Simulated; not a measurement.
# Y2O4Cu2, r2SCAN: a self-consistent calculation at fixed positions

Program: an electronic-structure code (development build), plane waves with its own PAW datasets. The cell matches entry 1531596 of the Crystallography Open Database, at 1.044 times its volume per atom.

## Input

Lengths are in Å, energies in eV and positions fractional. Keys for the starting density, mixing and convergence are left out.

```yaml
crystal:
  lattice:
    - [3.58974833, 0.0, 0.0]
    - [-1.79487417, 3.10880909, 0.0]
    - [0.0, 0.0, 11.5674966]
  atoms:
    - { symbol: "Y", position: [0.0, 0.0, 0.0] }
    - { symbol: "Y", position: [0.0, 0.0, 0.5] }
    - { symbol: O, position: [0.3333, 0.6667, 0.0905] }
    - { symbol: O, position: [0.6666, 0.3333, 0.5905] }
    - { symbol: O, position: [0.3333, 0.6667, 0.4095] }
    - { symbol: O, position: [0.6667, 0.3334, 0.9095] }
    - { symbol: Cu, position: [0.3333, 0.6667, 0.25] }
    - { symbol: Cu, position: [0.6666, 0.3333, 0.75] }
kpoints:
  mp_grid: { grid: [6, 6, 2], shift: [0.0, 0.0, 0.5] }
magnetization:
  spin_polarized: true
scf:
  occupations: { method: cold, width: 0.2382 }
hamiltonian:
  pseudopotentials: { kind: paw }
  xc: r2scan
basis:
  ecutwfc: 500
```

## Result

- Free energy: -23266.4993 eV per cell, -2908.3124 eV per atom (its zero depends on the PAW datasets)
- Energy extrapolated to zero smearing: -23266.4993 eV per cell
- Valence electrons: 84
- k-points at the start of the run: 36
- Spin: collinear, with every site's spin moment under 0.01 μB

Electrons near each atom are the smooth valence density's integral over a sphere (radii in Å: Y 1.40, O 0.95, Cu 1.40). The spheres may overlap, only waves up to 11 Å⁻¹ are summed, and the values aren't ionic charges.

| Atom | Electrons |
|---|---|
| Y 1 | 8.86 |
| Y 2 | 8.86 |
| O 3 | 5.74 |
| O 4 | 5.74 |
| O 5 | 5.74 |
| O 6 | 5.74 |
| Cu 7 | 18.92 |
| Cu 8 | 18.92 |

Long-wave Fourier components of the smooth valence density, as its integral over the cell times exp(-iG·r), in electrons:

| h k l | d, Å | Re | Im |
|---|---|---|---|
| 0 0 2 | 5.784 | -8.37 | 0.00 |
| 1 -1 0 | 3.109 | -13.3 | -0.01 |
| 1 0 0 | 3.109 | -13.3 | -0.01 |
| 0 1 0 | 3.109 | -13.2 | 0.00 |
| 1 -1 1 | 3.002 | 33.7 | 0.01 |
| 1 -1 -1 | 3.002 | -33.7 | -0.01 |
| 1 0 1 | 3.002 | -33.7 | -0.01 |
| 1 0 -1 | 3.002 | 33.7 | 0.01 |
| 0 1 1 | 3.002 | 33.7 | 0.00 |
| 0 1 -1 | 3.002 | -33.7 | 0.00 |
| 0 0 4 | 2.892 | 27.5 | 0.00 |
| 1 -1 2 | 2.738 | 19.8 | 0.00 |
| 1 -1 -2 | 2.738 | 19.8 | 0.00 |
| 1 0 2 | 2.738 | 19.8 | 0.01 |

This state isn't known to be the ground state.
